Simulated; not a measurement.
# Li4Cd2Ge2Se8, PBE: a self-consistent calculation at fixed positions

Program: an electronic-structure code (development build), plane waves with its own PAW datasets. The cell is a known structure type with other elements put in, then strained and with its atoms displaced. It was generated, and needn't be a real material.

## Input

Lengths are in Å, energies in eV and positions fractional. Keys for the starting density, mixing and convergence are left out.

```yaml
crystal:
  lattice:
    - [6.646016, -0.02154, 0.064426]
    - [-0.02255, 6.901067, 0.017143]
    - [0.071866, 0.020632, 8.306436]
  atoms:
    - { symbol: Li, position: [0.05204, 0.836804, 0.919774] }
    - { symbol: Li, position: [0.57094, 0.146431, 0.399148] }
    - { symbol: Li, position: [0.527641, 0.692952, 0.1182] }
    - { symbol: Li, position: [0.029784, 0.309648, 0.618261] }
    - { symbol: Cd, position: [0.527076, 0.688826, 0.636902] }
    - { symbol: Cd, position: [0.025654, 0.322107, 0.145124] }
    - { symbol: Ge, position: [0.044241, 0.823674, 0.387043] }
    - { symbol: Ge, position: [0.527301, 0.198559, 0.891057] }
    - { symbol: Se, position: [0.643075, 0.335046, 0.644493] }
    - { symbol: Se, position: [0.13454, 0.660455, 0.167336] }
    - { symbol: Se, position: [0.62964, 0.856216, 0.882558] }
    - { symbol: Se, position: [0.150552, 0.159191, 0.374014] }
    - { symbol: Se, position: [0.686122, 0.820814, 0.364643] }
    - { symbol: Se, position: [0.162958, 0.166245, 0.888948] }
    - { symbol: Se, position: [0.16308, 0.683792, 0.627242] }
    - { symbol: Se, position: [0.640102, 0.340575, 0.128828] }
kpoints:
  mp_grid: { grid: [3, 3, 2], shift: [0.0, 0.0, 0.0] }
magnetization:
  spin_polarized: false
scf:
  occupations: { method: fermi_dirac }
  lower_state_search: "off"
hamiltonian:
  pseudopotentials: { kind: paw }
  xc: pbe
basis:
  ecutwfc: 420
```

## Result

- Free energy: -69680.8019 eV per cell, -4355.0501 eV per atom (its zero depends on the PAW datasets)
- Energy extrapolated to zero smearing: -69680.8018 eV per cell
- Valence electrons: 208
- k-points at the start of the run: 10
- Spin: not polarised

Electrons near each atom are the smooth valence density's integral over a sphere (radii in Å: Li 1.40, Cd 1.40, Ge 1.40, Se 1.40). The spheres may overlap, only waves up to 11 Å⁻¹ are summed, and the values aren't ionic charges.

| Atom | Electrons |
|---|---|
| Li 1 | 2.74 |
| Li 2 | 2.78 |
| Li 3 | 2.93 |
| Li 4 | 2.75 |
| Cd 5 | 18.96 |
| Cd 6 | 19.02 |
| Ge 7 | 13.18 |
| Ge 8 | 13.01 |
| Se 9 | 15.12 |
| Se 10 | 15.30 |
| Se 11 | 15.14 |
| Se 12 | 15.19 |
| Se 13 | 15.13 |
| Se 14 | 15.12 |
| Se 15 | 15.15 |
| Se 16 | 15.09 |

Long-wave Fourier components of the smooth valence density, as its integral over the cell times exp(-iG·r), in electrons:

| h k l | d, Å | Re | Im |
|---|---|---|---|
| 0 0 1 | 8.305 | -0.09 | -4.70 |
| 0 1 0 | 6.901 | -2.42 | 0.61 |
| 1 0 0 | 6.645 | -0.89 | -1.87 |
| 0 1 1 | 5.321 | -5.33 | -32.8 |
| 0 1 -1 | 5.295 | 6.09 | -37.6 |
| 1 0 1 | 5.236 | -6.25 | -41.0 |
| 1 0 -1 | 5.143 | 4.07 | 43.5 |
| 1 -1 0 | 4.803 | 2.17 | 4.60 |
| 1 1 0 | 4.771 | 0.31 | -7.93 |
| 1 -1 1 | 4.175 | -11.4 | 2.43 |
| 1 1 1 | 4.167 | -13.5 | 8.21 |
| 0 0 2 | 4.153 | -9.34 | -8.09 |
| 1 -1 -1 | 4.140 | -11.7 | 1.04 |
| 1 1 -1 | 4.107 | -19.8 | -6.36 |

This state isn't known to be the ground state.
